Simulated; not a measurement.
# BrH2O4Ho, r2SCAN: a self-consistent calculation at fixed positions

Program: an electronic-structure code (development build), plane waves with its own PAW datasets. The cell is a known structure type with other elements put in, at an estimated volume. It was generated, and needn't be a real material.

## Input

Lengths are in Å, energies in eV and positions fractional. Keys for the starting density, mixing and convergence are left out.

```yaml
crystal:
  lattice:
    - [3.387913, 0.0, 0.0]
    - [0.0, 3.387913, 0.0]
    - [0.0, 0.0, 8.03649]
  atoms:
    - { symbol: Br, position: [0.0, 0.0, 0.5] }
    - { symbol: H, position: [0.5, 0.5, 0.7293] }
    - { symbol: H, position: [0.5, 0.5, 0.2707] }
    - { symbol: O, position: [0.5, 0.0, 0.851] }
    - { symbol: O, position: [0.0, 0.5, 0.851] }
    - { symbol: O, position: [0.5, 0.0, 0.149] }
    - { symbol: O, position: [0.0, 0.5, 0.149] }
    - { symbol: Ho, position: [0.0, 0.0, 0.0] }
kpoints:
  mp_grid: { grid: [5, 5, 3], shift: [0.0, 0.0, 0.0] }
magnetization:
  spin_polarized: false
scf:
  occupations: { method: fermi_dirac, width: 0.0642 }
  lower_state_search: standard
hamiltonian:
  pseudopotentials: { kind: paw }
  xc: r2scan
basis:
  ecutwfc: 500
```

## Result

- Free energy: -16416.5213 eV per cell, -2052.0652 eV per atom (its zero depends on the PAW datasets)
- Energy extrapolated to zero smearing: -16416.4714 eV per cell
- Valence electrons: 54
- k-points at the start of the run: 38 (the crystal's symmetry wasn't imposed)
- Spin: not polarised

Electrons near each atom are the smooth valence density's integral over a sphere (radii in Å: Br 1.40, H 0.66, O 0.95, Ho 1.40). The spheres may overlap, only waves up to 11 Å⁻¹ are summed, and the values aren't ionic charges.

| Atom | Electrons |
|---|---|
| Br 1 | 5.79 |
| H 2 | 0.29 |
| H 3 | 0.29 |
| O 4 | 5.56 |
| O 5 | 5.56 |
| O 6 | 5.56 |
| O 7 | 5.56 |
| Ho 8 | 20.02 |

Long-wave Fourier components of the smooth valence density, as its integral over the cell times exp(-iG·r), in electrons:

| h k l | d, Å | Re | Im |
|---|---|---|---|
| 0 0 1 | 8.037 | 26.7 | 0.00 |
| 0 0 2 | 4.018 | 12.8 | 0.00 |
| 0 1 0 | 3.388 | 17.1 | 0.00 |
| 1 0 0 | 3.388 | 17.1 | 0.00 |
| 0 1 1 | 3.122 | 10.9 | 0.00 |
| 0 1 -1 | 3.122 | 10.9 | 0.00 |
| 1 0 1 | 3.122 | 10.9 | 0.00 |
| 1 0 -1 | 3.122 | 10.9 | 0.00 |
| 0 0 3 | 2.679 | -4.87 | 0.00 |
| 0 1 2 | 2.590 | 14.7 | 0.00 |
| 0 1 -2 | 2.590 | 14.7 | 0.00 |
| 1 0 2 | 2.590 | 14.7 | 0.00 |
| 1 0 -2 | 2.590 | 14.7 | 0.00 |
| 1 1 0 | 2.396 | -1.41 | 0.00 |

This state isn't known to be the ground state.
